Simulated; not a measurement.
# Fe2F4, PBE: a self-consistent calculation at fixed positions

Program: an electronic-structure code (development build), plane waves with its own PAW datasets. The cell is a known structure type with other elements put in, at an estimated volume. It was generated, and needn't be a real material.

## Input

Lengths are in Å, energies in eV and positions fractional. Keys for the starting density, mixing and convergence are left out.

```yaml
crystal:
  lattice:
    - [4.94181857, 0.0, 0.0]
    - [0.0, 4.94181857, 0.0]
    - [0.0, 0.0, 3.24851272]
  symmetry: { detect: false, time_reversal: true }
  atoms:
    - { symbol: Fe, position: [0.0, 0.0, 0.0], spin: 4.0 }
    - { symbol: Fe, position: [0.5, 0.5, 0.5], spin: -4.0 }
    - { symbol: F, position: [0.304, 0.304, 0.0] }
    - { symbol: F, position: [0.696, 0.696, 0.0] }
    - { symbol: F, position: [0.804, 0.196, 0.5] }
    - { symbol: F, position: [0.196, 0.804, 0.5] }
kpoints:
  mp_grid: { grid: [4, 4, 6], shift: [0.0, 0.0, 0.0] }
magnetization:
  spin_polarized: true
scf:
  occupations: { method: fermi_dirac, width: 0.022 }
hamiltonian:
  pseudopotentials: { kind: paw }
  xc: pbe
basis:
  ecutwfc: 420
```

## Result

- Free energy: -12194.6245 eV per cell, -2032.4374 eV per atom (its zero depends on the PAW datasets)
- Energy extrapolated to zero smearing: -12194.6242 eV per cell
- Valence electrons: 60
- k-points at the start of the run: 52
- Spin: collinear
- Total spin moment of the cell: about 0.0 μB

Electrons near each atom are the smooth valence density's integral over a sphere (radii in Å: Fe 1.40, F 0.96). The spheres may overlap, only waves up to 11 Å⁻¹ are summed, and the values aren't ionic charges. The spin moments are the program's own, from other spheres that don't overlap.

| Atom | Electrons | Spin moment, μB |
|---|---|---|
| Fe 1 | 15.14 | 3.41 |
| Fe 2 | 15.14 | -3.41 |
| F 3 | 6.70 | -0.02 |
| F 4 | 6.70 | -0.02 |
| F 5 | 6.71 | 0.02 |
| F 6 | 6.71 | 0.02 |

Long-wave Fourier components of the smooth valence density, as its integral over the cell times exp(-iG·r), in electrons:

| h k l | d, Å | Re | Im |
|---|---|---|---|
| 1 1 0 | 3.494 | 26.8 | 0.00 |
| 1 -1 0 | 3.494 | 26.8 | 0.00 |
| 0 1 1 | 2.715 | 14.5 | 0.00 |
| 0 1 -1 | 2.715 | 14.4 | 0.00 |
| 1 0 1 | 2.715 | 14.5 | 0.00 |
| 1 0 -1 | 2.715 | 14.4 | 0.00 |
| 0 2 0 | 2.471 | 5.13 | 0.00 |
| 2 0 0 | 2.471 | 5.13 | 0.00 |
| 1 1 1 | 2.379 | -16.6 | 0.00 |
| 1 1 -1 | 2.379 | -16.6 | 0.00 |
| 1 -1 1 | 2.379 | 16.6 | 0.00 |
| 1 -1 -1 | 2.379 | 16.6 | 0.00 |
| 1 2 0 | 2.210 | 10.6 | 0.00 |
| 1 -2 0 | 2.210 | -10.6 | 0.00 |

This state isn't known to be the ground state.
